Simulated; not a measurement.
# Br2Ce2O2, PBE: a self-consistent calculation at fixed positions

Program: an electronic-structure code (development build), plane waves with its own PAW datasets. The cell is a known structure type with other elements put in, at an estimated volume. It was generated, and needn't be a real material.

## Input

Lengths are in Å, energies in eV and positions fractional. Keys for the starting density, mixing and convergence are left out.

```yaml
crystal:
  lattice:
    - [4.19226894, 0.0, 0.0]
    - [0.0, 4.19226894, 0.0]
    - [0.0, 0.0, 7.03102172]
  atoms:
    - { symbol: Br, position: [0.25, 0.25, 0.6299] }
    - { symbol: Br, position: [0.75, 0.75, 0.3701] }
    - { symbol: Ce, position: [0.25, 0.25, 0.17482] }
    - { symbol: Ce, position: [0.75, 0.75, 0.82518] }
    - { symbol: O, position: [0.25, 0.75, 0.0] }
    - { symbol: O, position: [0.75, 0.25, 0.0] }
kpoints:
  mp_grid: { grid: [4, 4, 3], shift: [0.5, 0.5, 0.5] }
magnetization:
  spin_polarized: true
scf:
  occupations: { method: fermi_dirac }
hamiltonian:
  pseudopotentials: { kind: paw }
  xc: pbe
basis:
  ecutwfc: 420
```

## Result

- Free energy: -19864.2663 eV per cell, -3310.7111 eV per atom (its zero depends on the PAW datasets)
- Energy extrapolated to zero smearing: -19864.0690 eV per cell
- Valence electrons: 50
- k-points at the start of the run: 6
- Spin: collinear
- Total spin moment of the cell: about 2.0 μB

Electrons near each atom are the smooth valence density's integral over a sphere (radii in Å: Br 1.40, Ce 1.40, O 0.95). The spheres may overlap, only waves up to 11 Å⁻¹ are summed, and the values aren't ionic charges. The spin moments are the program's own, from other spheres that don't overlap.

| Atom | Electrons | Spin moment, μB |
|---|---|---|
| Br 1 | 6.15 | -0.01 |
| Br 2 | 6.15 | -0.01 |
| Ce 3 | 9.30 | 0.92 |
| Ce 4 | 9.30 | 0.92 |
| O 5 | 5.66 | -0.02 |
| O 6 | 5.66 | -0.02 |

Long-wave Fourier components of the smooth valence density, as its integral over the cell times exp(-iG·r), in electrons:

| h k l | d, Å | Re | Im |
|---|---|---|---|
| 0 0 1 | 7.031 | 12.3 | 0.00 |
| 0 1 1 | 3.601 | -5.07 | 0.00 |
| 0 1 -1 | 3.601 | 5.07 | 0.00 |
| 1 0 1 | 3.601 | -5.07 | 0.00 |
| 1 0 -1 | 3.601 | 5.07 | 0.00 |
| 0 0 2 | 3.515 | 2.72 | 0.00 |
| 1 1 0 | 2.964 | -5.68 | 0.00 |
| 1 -1 0 | 2.964 | 5.68 | 0.00 |
| 1 1 1 | 2.732 | 8.24 | 0.00 |
| 1 1 -1 | 2.732 | 8.24 | 0.00 |
| 1 -1 1 | 2.732 | -8.24 | 0.00 |
| 1 -1 -1 | 2.732 | -8.24 | 0.00 |
| 0 1 2 | 2.694 | -10.8 | 0.00 |
| 0 1 -2 | 2.694 | 10.8 | 0.00 |

This state isn't known to be the ground state. An open f shell has many self-consistent states, and a run often ends in a higher one.
